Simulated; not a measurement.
# MnSiRh, PBE: a self-consistent calculation at fixed positions

Program: an electronic-structure code (development build), plane waves with its own PAW datasets. The cell is a known structure type with other elements put in, then strained and with its atoms displaced. It was generated, and needn't be a real material.

## Input

Lengths are in Å, energies in eV and positions fractional. Keys for the starting density, mixing and convergence are left out.

```yaml
crystal:
  lattice:
    - [-0.004886, 2.93305, 2.886639]
    - [2.930054, 0.00523, 2.876523]
    - [2.929218, 2.922098, 0.006066]
  atoms:
    - { symbol: Mn, position: [0.029388, 0.994102, 0.98973] }
    - { symbol: Si, position: [0.267834, 0.225653, 0.271115] }
    - { symbol: Rh, position: [0.512338, 0.492754, 0.461446] }
kpoints:
  mp_grid: { grid: [5, 5, 5], shift: [0.0, 0.0, 0.0] }
magnetization:
  spin_polarized: false
scf:
  occupations: { method: fermi_dirac }
  lower_state_search: "off"
hamiltonian:
  pseudopotentials: { kind: paw }
  xc: pbe
basis:
  ecutwfc: 420
```

## Result

- Free energy: -10937.3012 eV per cell, -3645.7671 eV per atom (its zero depends on the PAW datasets)
- Energy extrapolated to zero smearing: -10937.1929 eV per cell
- Valence electrons: 36
- k-points at the start of the run: 63
- Spin: not polarised

Electrons near each atom are the smooth valence density's integral over a sphere (radii in Å: Mn 1.40, Si 1.40, Rh 1.40). The spheres may overlap, only waves up to 11 Å⁻¹ are summed, and the values aren't ionic charges.

| Atom | Electrons |
|---|---|
| Mn 1 | 14.39 |
| Si 2 | 3.72 |
| Rh 3 | 16.25 |

Long-wave Fourier components of the smooth valence density, as its integral over the cell times exp(-iG·r), in electrons:

| h k l | d, Å | Re | Im |
|---|---|---|---|
| 1 0 0 | 3.372 | -0.91 | -2.55 |
| 1 1 1 | 3.365 | -0.23 | -1.99 |
| 0 1 0 | 3.356 | -0.36 | -1.50 |
| 0 0 1 | 3.355 | -0.47 | -3.46 |
| 0 1 1 | 2.932 | 19.2 | 4.02 |
| 1 0 1 | 2.925 | 19.5 | 0.78 |
| 1 1 0 | 2.878 | 19.3 | -1.87 |
| 1 -1 0 | 2.073 | 14.6 | -2.60 |
| 1 1 2 | 2.069 | 14.1 | 2.89 |
| 2 1 1 | 2.057 | 14.4 | -1.14 |
| 1 0 -1 | 2.055 | 14.1 | -4.07 |
| 1 2 1 | 2.053 | 14.4 | 1.39 |
| 0 1 -1 | 2.046 | 14.5 | -1.53 |
| 1 -1 -1 | 1.767 | 1.17 | -0.15 |

This state isn't known to be the ground state.
